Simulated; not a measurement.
# Sr2MoFeO6, PBE: a self-consistent calculation at fixed positions

Program: an electronic-structure code (development build), plane waves with its own PAW datasets. The cell matches entry 1526639 of the Crystallography Open Database, at 1.050 times its volume per atom.

## Input

Lengths are in Å, energies in eV and positions fractional. Keys for the starting density, mixing and convergence are left out.

```yaml
crystal:
  lattice:
    - [0.0, 5.664133, 0.0]
    - [5.664133, 0.0, 0.0]
    - [2.832067, 2.832067, -4.018578]
  atoms:
    - { symbol: Sr, position: [0.75, 0.25, 0.5] }
    - { symbol: Sr, position: [0.25, 0.75, 0.5] }
    - { symbol: Mo, position: [0.5, 0.5, 0.0] }
    - { symbol: Fe, position: [0.0, 0.0, 0.0] }
    - { symbol: O, position: [0.235, 0.235, 0.53] }
    - { symbol: O, position: [0.765, 0.765, 0.47] }
    - { symbol: O, position: [0.248, 0.248, 0.0] }
    - { symbol: O, position: [0.248, 0.752, 0.0] }
    - { symbol: O, position: [0.752, 0.752, 0.0] }
    - { symbol: O, position: [0.752, 0.248, 0.0] }
kpoints:
  mp_grid: { grid: [4, 4, 5], shift: [0.5, 0.5, 0.5] }
magnetization:
  spin_polarized: true
  magnetic_field: 83.52
scf:
  occupations: { method: fermi_dirac }
hamiltonian:
  pseudopotentials: { kind: paw }
  xc: pbe
total_charge: 1
basis:
  ecutwfc: 420
```

## Result

- Free energy: -19947.6369 eV per cell, -1994.7637 eV per atom (its zero depends on the PAW datasets)
- Energy extrapolated to zero smearing: -19947.5926 eV per cell
- Valence electrons: 85
- k-points at the start of the run: 26
- Spin: collinear
- Total spin moment of the cell: about 3.6 μB

Electrons near each atom are the smooth valence density's integral over a sphere (radii in Å: Sr 1.40, Mo 1.40, Fe 1.40, O 0.95). The spheres may overlap, only waves up to 11 Å⁻¹ are summed, and the values aren't ionic charges. The spin moments are the program's own, from other spheres that don't overlap.

| Atom | Electrons | Spin moment, μB |
|---|---|---|
| Sr 1 | 7.96 | 0.00 |
| Sr 2 | 7.96 | 0.00 |
| Mo 3 | 12.72 | -0.10 |
| Fe 4 | 16.30 | 3.00 |
| O 5 | 5.62 | 0.08 |
| O 6 | 5.62 | 0.08 |
| O 7 | 5.63 | 0.07 |
| O 8 | 5.63 | 0.07 |
| O 9 | 5.63 | 0.07 |
| O 10 | 5.63 | 0.07 |

Long-wave Fourier components of the smooth valence density, as its integral over the cell times exp(-iG·r), in electrons:

| h k l | d, Å | Re | Im |
|---|---|---|---|
| 1 0 0 | 4.630 | 4.36 | 0.00 |
| 0 1 0 | 4.630 | 4.36 | 0.00 |
| 0 1 1 | 4.630 | 4.36 | 0.00 |
| 1 0 1 | 4.630 | 4.36 | 0.00 |
| 0 0 1 | 4.019 | 20.4 | 0.00 |
| 1 1 1 | 4.005 | 20.2 | 0.00 |
| 1 -1 0 | 4.005 | 20.2 | 0.00 |
| 1 1 0 | 2.837 | 18.0 | 0.00 |
| 1 -1 -1 | 2.837 | 18.0 | 0.00 |
| 1 -1 1 | 2.837 | 18.0 | 0.00 |
| 1 1 2 | 2.837 | 18.0 | 0.00 |
| 0 2 1 | 2.832 | 17.8 | 0.00 |
| 2 0 1 | 2.832 | 17.8 | 0.00 |
| 0 1 2 | 2.422 | 2.02 | 0.00 |

This state isn't known to be the ground state.
